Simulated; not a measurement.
# Ti6Pd2, r2SCAN: a self-consistent calculation at fixed positions

Program: an electronic-structure code (development build), plane waves with its own PAW datasets. The cell is a known structure type with other elements put in, at an estimated volume. It was generated, and needn't be a real material.

## Input

Lengths are in Å, energies in eV and positions fractional. Keys for the starting density, mixing and convergence are left out.

```yaml
crystal:
  lattice:
    - [5.00315148, 0.0, 0.0]
    - [0.0, 5.00315148, 0.0]
    - [0.0, 0.0, 5.00315148]
  atoms:
    - { symbol: Ti, position: [0.25, 0.0, 0.5] }
    - { symbol: Ti, position: [0.5, 0.75, 0.0] }
    - { symbol: Ti, position: [0.75, 0.0, 0.5] }
    - { symbol: Ti, position: [0.5, 0.25, 0.0] }
    - { symbol: Ti, position: [0.0, 0.5, 0.75] }
    - { symbol: Ti, position: [0.0, 0.5, 0.25] }
    - { symbol: Pd, position: [0.0, 0.0, 0.0] }
    - { symbol: Pd, position: [0.5, 0.5, 0.5] }
kpoints:
  mp_grid: { grid: [4, 4, 4], shift: [0.0, 0.0, 0.0] }
magnetization:
  spin_polarized: false
scf:
  occupations: { method: fermi_dirac, width: 0.1382 }
  lower_state_search: "off"
hamiltonian:
  pseudopotentials: { kind: paw }
  xc: r2scan
basis:
  ecutwfc: 500
```

## Result

- Free energy: -29000.7620 eV per cell, -3625.0953 eV per atom (its zero depends on the PAW datasets)
- Energy extrapolated to zero smearing: -29000.4643 eV per cell
- Valence electrons: 108
- k-points at the start of the run: 10
- Spin: not polarised

Electrons near each atom are the smooth valence density's integral over a sphere (radii in Å: Ti 1.40, Pd 1.40). The spheres may overlap, only waves up to 11 Å⁻¹ are summed, and the values aren't ionic charges.

| Atom | Electrons |
|---|---|
| Ti 1 | 11.06 |
| Ti 2 | 11.06 |
| Ti 3 | 11.06 |
| Ti 4 | 11.06 |
| Ti 5 | 11.06 |
| Ti 6 | 11.06 |
| Pd 7 | 17.58 |
| Pd 8 | 17.58 |

Long-wave Fourier components of the smooth valence density, as its integral over the cell times exp(-iG·r), in electrons:

| h k l | d, Å | Re | Im |
|---|---|---|---|
| 0 1 1 | 3.538 | 9.63 | 0.00 |
| 0 1 -1 | 3.538 | 9.63 | 0.00 |
| 1 0 1 | 3.538 | 9.63 | 0.00 |
| 1 0 -1 | 3.538 | 9.63 | 0.00 |
| 1 1 0 | 3.538 | 9.63 | 0.00 |
| 1 -1 0 | 3.538 | 9.63 | 0.00 |
| 0 0 2 | 2.502 | 32.2 | 0.00 |
| 0 2 0 | 2.502 | 32.2 | 0.00 |
| 2 0 0 | 2.502 | 32.2 | 0.00 |
| 0 1 2 | 2.237 | 21.8 | 0.00 |
| 0 1 -2 | 2.237 | 21.8 | 0.00 |
| 0 2 1 | 2.237 | -21.8 | 0.00 |
| 0 2 -1 | 2.237 | -21.8 | 0.00 |
| 1 0 2 | 2.237 | -21.8 | 0.00 |

This state isn't known to be the ground state.
